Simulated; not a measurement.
# Ru9Lu9, PBE: a self-consistent calculation at fixed positions

Program: an electronic-structure code (development build), plane waves with its own PAW datasets. The cell is a slab in vacuum. It was generated, and needn't be a real material.

## Input

Lengths are in Å, energies in eV and positions fractional. Keys for the starting density, mixing and convergence are left out.

```yaml
crystal:
  lattice:
    - [4.702837, 0.0, 0.0]
    - [-2.251317, -4.127334, 0.0]
    - [0.0, 0.0, 28.655869]
  atoms:
    - { symbol: Ru, position: [0.738338, 0.262501, 0.047787] }
    - { symbol: Ru, position: [0.117392, 0.957805, 0.113055] }
    - { symbol: Ru, position: [0.455129, 0.638643, 0.177387] }
    - { symbol: Ru, position: [0.792862, 0.334053, 0.243457] }
    - { symbol: Ru, position: [0.131769, 0.026612, 0.306059] }
    - { symbol: Ru, position: [0.468487, 0.691385, 0.373999] }
    - { symbol: Ru, position: [0.812784, 0.373909, 0.434798] }
    - { symbol: Ru, position: [0.168741, 0.062903, 0.501184] }
    - { symbol: Ru, position: [0.497735, 0.752944, 0.565122] }
    - { symbol: Lu, position: [0.117362, 0.937636, 0.014923] }
    - { symbol: Lu, position: [0.419271, 0.596574, 0.081458] }
    - { symbol: Lu, position: [0.762615, 0.279323, 0.143474] }
    - { symbol: Lu, position: [0.107517, 0.975946, 0.210791] }
    - { symbol: Lu, position: [0.478877, 0.676008, 0.276553] }
    - { symbol: Lu, position: [0.792156, 0.34822, 0.340165] }
    - { symbol: Lu, position: [0.124813, 0.050204, 0.403415] }
    - { symbol: Lu, position: [0.484528, 0.717946, 0.467989] }
    - { symbol: Lu, position: [0.819847, 0.397985, 0.535978] }
kpoints:
  mp_grid: { grid: [4, 4, 1], shift: [0.5, 0.5, 0.0] }
magnetization:
  spin_polarized: false
scf:
  occupations: { method: fermi_dirac }
  lower_state_search: "off"
hamiltonian:
  pseudopotentials: { kind: paw }
  xc: pbe
basis:
  ecutwfc: 420
```

## Result

- Free energy: -185501.4703 eV per cell, -10305.6372 eV per atom (its zero depends on the PAW datasets)
- Energy extrapolated to zero smearing: -185501.1599 eV per cell
- Valence electrons: 369
- k-points at the start of the run: 8
- Spin: not polarised

Electrons near each atom are the smooth valence density's integral over a sphere (radii in Å: Ru 1.40, Lu 1.40). The spheres may overlap, only waves up to 11 Å⁻¹ are summed, and the values aren't ionic charges.

| Atom | Electrons |
|---|---|
| Ru 1 | 15.16 |
| Ru 2 | 15.20 |
| Ru 3 | 15.16 |
| Ru 4 | 15.17 |
| Ru 5 | 15.21 |
| Ru 6 | 15.22 |
| Ru 7 | 15.18 |
| Ru 8 | 15.03 |
| Ru 9 | 14.94 |
| Lu 10 | 22.91 |
| Lu 11 | 23.15 |
| Lu 12 | 23.19 |
| Lu 13 | 23.18 |
| Lu 14 | 23.20 |
| Lu 15 | 23.21 |
| Lu 16 | 23.23 |
| Lu 17 | 23.20 |
| Lu 18 | 23.03 |

Long-wave Fourier components of the smooth valence density, as the integral over the cell of the density times exp(-iG·r), in electrons:

| h k l | d, Å | Re | Im |
|---|---|---|---|
| 0 0 1 | 28.656 | -45.5 | -189 |
| 0 0 2 | 14.328 | 44.1 | -21.3 |
| 0 0 3 | 9.552 | -27.8 | -36.3 |
| 0 0 4 | 7.164 | 21.6 | -34.4 |
| 0 0 5 | 5.731 | -8.65 | -2.39 |
| 0 0 6 | 4.776 | 1.69 | -28.1 |
| 1 0 0 | 4.129 | -3.09 | 4.45 |
| 0 1 0 | 4.127 | 3.88 | 3.25 |
| 0 0 7 | 4.094 | 11.6 | 5.40 |
| 1 0 1 | 4.086 | 11.7 | -17.2 |
| 1 0 -1 | 4.086 | 11.4 | -16.3 |
| 0 1 1 | 4.085 | 12.6 | -5.76 |
| 0 1 -1 | 4.085 | 22.6 | 1.81 |
| 1 -1 0 | 4.043 | -1.64 | -2.80 |

This state isn't known to be the ground state.
